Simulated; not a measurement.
# Al4Au4, RPBE: a self-consistent calculation at fixed positions

Program: an electronic-structure code (development build), plane waves with its own PAW datasets. The cell matches entry 1523318 of the Crystallography Open Database, at 1.028 times its volume per atom.

## Input

Lengths are in Å, energies in eV and positions fractional. Keys for the starting density, mixing and convergence are left out.

```yaml
crystal:
  lattice:
    - [6.459905, 0.0, 0.0]
    - [0.0, 3.359861, 0.0]
    - [-0.349734, 0.0, 6.375217]
  atoms:
    - { symbol: Al, position: [0.318, 0.25, 0.9211] }
    - { symbol: Al, position: [0.682, 0.75, 0.0789] }
    - { symbol: Au, position: [0.4737, 0.25, 0.3092] }
    - { symbol: Au, position: [0.5263, 0.75, 0.6908] }
    - { symbol: Au, position: [0.0076, 0.25, 0.1871] }
    - { symbol: Au, position: [0.9924, 0.75, 0.8129] }
    - { symbol: Al, position: [0.8215, 0.25, 0.5492] }
    - { symbol: Al, position: [0.1785, 0.75, 0.4508] }
kpoints:
  mp_grid: { grid: [3, 5, 3], shift: [0.5, 0.0, 0.0] }
magnetization:
  spin_polarized: false
scf:
  occupations: { method: cold, width: 0.1981 }
  lower_state_search: "off"
hamiltonian:
  pseudopotentials: { kind: paw }
  xc: rpbe
basis:
  ecutwfc: 420
```

## Result

- Free energy: -54818.5762 eV per cell, -6852.3220 eV per atom (its zero depends on the PAW datasets)
- Energy extrapolated to zero smearing: -54818.5766 eV per cell
- Valence electrons: 88
- k-points at the start of the run: 15
- Spin: not polarised

Electrons near each atom are the smooth valence density's integral over a sphere (radii in Å: Al 1.40, Au 1.40). The spheres may overlap, only waves up to 11 Å⁻¹ are summed, and the values aren't ionic charges.

| Atom | Electrons |
|---|---|
| Al 1 | 2.13 |
| Al 2 | 2.13 |
| Au 3 | 18.00 |
| Au 4 | 18.00 |
| Au 5 | 18.02 |
| Au 6 | 18.02 |
| Al 7 | 2.21 |
| Al 8 | 2.21 |

Long-wave Fourier components of the smooth valence density, as its integral over the cell times exp(-iG·r), in electrons:

| h k l | d, Å | Re | Im |
|---|---|---|---|
| 1 0 0 | 6.450 | 0.50 | 0.00 |
| 0 0 1 | 6.375 | 0.43 | 0.00 |
| 1 0 -1 | 4.664 | 26.1 | 0.00 |
| 1 0 1 | 4.415 | 14.6 | 0.00 |
| 2 0 0 | 3.225 | 46.7 | 0.00 |
| 0 0 2 | 3.188 | -33.9 | 0.00 |
| 1 1 0 | 2.980 | -4.87 | 0.00 |
| 1 -1 0 | 2.980 | 4.87 | 0.00 |
| 0 1 1 | 2.972 | -42.3 | 0.00 |
| 0 1 -1 | 2.972 | 42.3 | 0.00 |
| 2 0 -1 | 2.943 | -3.51 | 0.00 |
| 1 0 -2 | 2.922 | -2.16 | 0.00 |
| 2 0 1 | 2.816 | 5.16 | 0.00 |
| 1 0 2 | 2.797 | 3.03 | 0.00 |

This state isn't known to be the ground state.
